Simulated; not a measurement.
# Pt2ZnCdErO4Bi2Cl, r2SCAN: a self-consistent calculation at fixed positions

Program: an electronic-structure code (development build), plane waves with its own PAW datasets. The cell is a stack of two films. It was generated, and needn't be a real material.

## Input

Lengths are in Å, energies in eV and positions fractional. Keys for the starting density, mixing and convergence are left out.

```yaml
crystal:
  lattice:
    - [8.104577, 0.004855, -0.014066]
    - [-0.002031, -3.349534, -0.001032]
    - [-0.014107, 0.002474, 8.258507]
  atoms:
    - { symbol: Pt, position: [0.712322, 0.226875, 0.222133] }
    - { symbol: Pt, position: [0.24827, 0.261099, 0.214782] }
    - { symbol: Zn, position: [0.507758, 0.790159, 0.051169] }
    - { symbol: Cd, position: [0.993421, 0.809665, 0.049293] }
    - { symbol: Er, position: [0.510064, 0.243744, 0.514937] }
    - { symbol: O, position: [0.371405, 0.217543, 0.807246] }
    - { symbol: O, position: [0.345706, 0.702948, 0.494794] }
    - { symbol: O, position: [0.665188, 0.218679, 0.808087] }
    - { symbol: O, position: [0.663051, 0.751993, 0.50431] }
    - { symbol: Bi, position: [0.235424, 0.695053, 0.800358] }
    - { symbol: Bi, position: [0.791898, 0.690148, 0.821908] }
    - { symbol: Cl, position: [0.993869, 0.190952, 0.507384] }
kpoints:
  mp_grid: { grid: [3, 5, 2], shift: [0.0, 0.5, 0.0] }
magnetization:
  spin_polarized: false
scf:
  occupations: { method: fermi_dirac }
  lower_state_search: standard
hamiltonian:
  pseudopotentials: { kind: paw }
  xc: r2scan
basis:
  ecutwfc: 500
```

## Result

- Free energy: -76938.2877 eV per cell, -6411.5240 eV per atom (its zero depends on the PAW datasets)
- Energy extrapolated to zero smearing: -76938.1128 eV per cell
- Valence electrons: 151
- k-points at the start of the run: 16
- Spin: not polarised

Electrons near each atom are the smooth valence density's integral over a sphere (radii in Å: Pt 1.40, Zn 1.40, Cd 1.40, Er 1.40, O 0.95, Bi 1.40, Cl 1.28). The spheres may overlap, only waves up to 11 Å⁻¹ are summed, and the values aren't ionic charges.

| Atom | Electrons |
|---|---|
| Pt 1 | 16.70 |
| Pt 2 | 16.60 |
| Zn 3 | 10.97 |
| Cd 4 | 18.82 |
| Er 5 | 20.38 |
| O 6 | 5.80 |
| O 7 | 5.61 |
| O 8 | 5.84 |
| O 9 | 5.64 |
| Bi 10 | 13.02 |
| Bi 11 | 13.22 |
| Cl 12 | 6.10 |

Long-wave Fourier components of the smooth valence density, as its integral over the cell times exp(-iG·r), in electrons:

| h k l | d, Å | Re | Im |
|---|---|---|---|
| 0 0 1 | 8.258 | 10.8 | -4.35 |
| 1 0 0 | 8.104 | -18.7 | 2.97 |
| 1 0 -1 | 5.794 | 24.7 | 2.81 |
| 1 0 1 | 5.774 | 24.5 | -1.93 |
| 0 0 2 | 4.129 | 5.79 | -8.55 |
| 2 0 0 | 4.052 | -4.15 | -3.84 |
| 1 0 -2 | 3.684 | -5.04 | 4.56 |
| 1 0 2 | 3.674 | -8.94 | 2.47 |
| 2 0 -1 | 3.643 | 3.10 | 3.11 |
| 2 0 1 | 3.633 | -14.2 | 1.72 |
| 0 1 0 | 3.349 | 4.93 | -4.66 |
| 0 1 -1 | 3.105 | 24.2 | 33.5 |
| 0 1 1 | 3.103 | -14.5 | 20.6 |
| 1 -1 0 | 3.097 | 1.44 | -17.8 |

This state isn't known to be the ground state.
